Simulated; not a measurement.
# Cu2F6, PBE +U: a self-consistent calculation at fixed positions

Program: an electronic-structure code (development build), plane waves with its own PAW datasets. The cell is a known structure type with other elements put in, at an estimated volume. It was generated, and needn't be a real material.

## Input

Lengths are in Å, energies in eV and positions fractional. Keys for the starting density, mixing and convergence are left out.

```yaml
crystal:
  lattice:
    - [0.0, 3.79882519, 3.79882519]
    - [3.79882519, 0.0, 3.79882519]
    - [3.79882519, 3.79882519, 0.0]
  symmetry: { detect: false, time_reversal: true }
  atoms:
    - { symbol: Cu, position: [0.0, 0.0, 0.0], spin: 2.0 }
    - { symbol: Cu, position: [0.5, 0.5, 0.5], spin: 2.0 }
    - { symbol: F, position: [0.75, 0.25, 0.25] }
    - { symbol: F, position: [0.25, 0.75, 0.75] }
    - { symbol: F, position: [0.25, 0.75, 0.25] }
    - { symbol: F, position: [0.75, 0.25, 0.75] }
    - { symbol: F, position: [0.25, 0.25, 0.75] }
    - { symbol: F, position: [0.75, 0.75, 0.25] }
kpoints:
  mp_grid: { grid: [4, 4, 4], shift: [0.0, 0.0, 0.0] }
magnetization:
  spin_polarized: true
scf:
  occupations: { method: fermi_dirac, width: 0.0575 }
hamiltonian:
  pseudopotentials: { kind: paw }
  xc: pbe
  hubbard:
    projectors: all-electron-ortho-atomic
    sites: [{ species: Cu, l: d, u_eff: 1.66 }]
basis:
  ecutwfc: 420
```

## Result

- Free energy: -18093.3454 eV per cell, -2261.6682 eV per atom (its zero depends on the PAW datasets)
- Energy extrapolated to zero smearing: -18093.3441 eV per cell
- Valence electrons: 80
- k-points at the start of the run: 36
- Spin: collinear
- Total spin moment of the cell: about 0.0 μB

Electrons near each atom are the smooth valence density's integral over a sphere (radii in Å: Cu 1.40, F 0.96). The spheres may overlap, only waves up to 11 Å⁻¹ are summed, and the values aren't ionic charges. The spin moments are the program's own, from other spheres that don't overlap.

| Atom | Electrons | Spin moment, μB |
|---|---|---|
| Cu 1 | 19.35 | 0.87 |
| Cu 2 | 19.35 | -0.87 |
| F 3 | 6.67 | 0.00 |
| F 4 | 6.67 | 0.00 |
| F 5 | 6.67 | 0.00 |
| F 6 | 6.67 | 0.00 |
| F 7 | 6.67 | 0.00 |
| F 8 | 6.67 | 0.00 |

Long-wave Fourier components of the smooth valence density, as its integral over the cell times exp(-iG·r), in electrons:

| h k l | d, Å | Re | Im |
|---|---|---|---|
| 0 1 1 | 3.799 | 42.9 | 0.00 |
| 1 0 1 | 3.799 | 42.9 | 0.00 |
| 1 1 0 | 3.799 | 42.9 | 0.00 |
| 0 1 -1 | 2.686 | 16.8 | 0.00 |
| 1 0 -1 | 2.686 | 16.8 | 0.00 |
| 1 1 2 | 2.686 | 16.8 | 0.00 |
| 1 2 1 | 2.686 | 16.8 | 0.00 |
| 1 -1 0 | 2.686 | 16.8 | 0.00 |
| 2 1 1 | 2.686 | 16.8 | 0.00 |
| 0 2 0 | 2.193 | -1.94 | 0.00 |
| 2 0 0 | 2.193 | -1.94 | 0.00 |
| 2 2 2 | 2.193 | -1.94 | 0.00 |
| 0 0 2 | 2.193 | -1.94 | 0.00 |
| 0 2 2 | 1.899 | 44.1 | 0.00 |

This state isn't known to be the ground state.
